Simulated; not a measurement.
# WSr2Cl6, a composed functional: a self-consistent calculation at fixed positions

Program: an electronic-structure code (development build), plane waves with its own PAW datasets. The cell is a known structure type with other elements put in, then strained and with its atoms displaced. It was generated, and needn't be a real material.

## Input

Lengths are in Å, energies in eV and positions fractional. Keys for the starting density, mixing and convergence are left out.

```yaml
crystal:
  lattice:
    - [-0.004012, 4.853782, 4.85477]
    - [4.840745, -0.004744, 4.855501]
    - [4.84454, 4.858309, -0.008539]
  atoms:
    - { symbol: W, position: [0.018238, 0.996239, 0.966262] }
    - { symbol: Sr, position: [0.290215, 0.188411, 0.239685] }
    - { symbol: Sr, position: [0.741433, 0.749592, 0.769121] }
    - { symbol: Cl, position: [0.225592, 0.754028, 0.77882] }
    - { symbol: Cl, position: [0.786292, 0.209007, 0.761043] }
    - { symbol: Cl, position: [0.791464, 0.240854, 0.211851] }
    - { symbol: Cl, position: [0.22773, 0.799624, 0.209958] }
    - { symbol: Cl, position: [0.757598, 0.761901, 0.274055] }
    - { symbol: Cl, position: [0.218839, 0.274339, 0.738932] }
kpoints:
  mp_grid: { grid: [3, 3, 3], shift: [0.5, 0.5, 0.5] }
magnetization:
  spin_polarized: false
scf:
  occupations: { method: fermi_dirac }
  lower_state_search: "off"
hamiltonian:
  pseudopotentials: { kind: paw }
  xc: { exchange: b88, correlation: lda }
basis:
  ecutwfc: 420
```

## Result

- Free energy: -24327.7979 eV per cell, -2703.0887 eV per atom (its zero depends on the PAW datasets)
- Energy extrapolated to zero smearing: -24327.6781 eV per cell
- Valence electrons: 76
- k-points at the start of the run: 14
- Spin: not polarised

Electrons near each atom are the smooth valence density's integral over a sphere (radii in Å: W 1.40, Sr 1.40, Cl 1.28). The spheres may overlap, only waves up to 11 Å⁻¹ are summed, and the values aren't ionic charges.

| Atom | Electrons |
|---|---|
| W 1 | 13.41 |
| Sr 2 | 7.91 |
| Sr 3 | 7.89 |
| Cl 4 | 6.58 |
| Cl 5 | 6.54 |
| Cl 6 | 6.36 |
| Cl 7 | 6.47 |
| Cl 8 | 6.33 |
| Cl 9 | 6.36 |

Long-wave Fourier components of the smooth valence density, as its integral over the cell times exp(-iG·r), in electrons:

| h k l | d, Å | Re | Im |
|---|---|---|---|
| 0 0 1 | 5.612 | 15.5 | 2.62 |
| 0 1 0 | 5.606 | 17.4 | 0.77 |
| 1 0 0 | 5.605 | 14.9 | -1.17 |
| 1 1 1 | 5.598 | 12.7 | 1.03 |
| 1 1 0 | 4.859 | 7.86 | -3.07 |
| 1 0 1 | 4.858 | 8.45 | 2.42 |
| 0 1 1 | 4.845 | 8.57 | -1.18 |
| 0 1 -1 | 3.439 | 11.1 | 2.14 |
| 1 0 -1 | 3.434 | 10.6 | -5.02 |
| 2 1 1 | 3.433 | 11.2 | -0.54 |
| 1 -1 0 | 3.431 | 10.4 | -1.87 |
| 1 1 2 | 3.430 | 9.96 | 1.19 |
| 1 2 1 | 3.428 | 9.74 | 5.41 |
| 1 1 -1 | 2.932 | 11.0 | -2.72 |

This state isn't known to be the ground state.
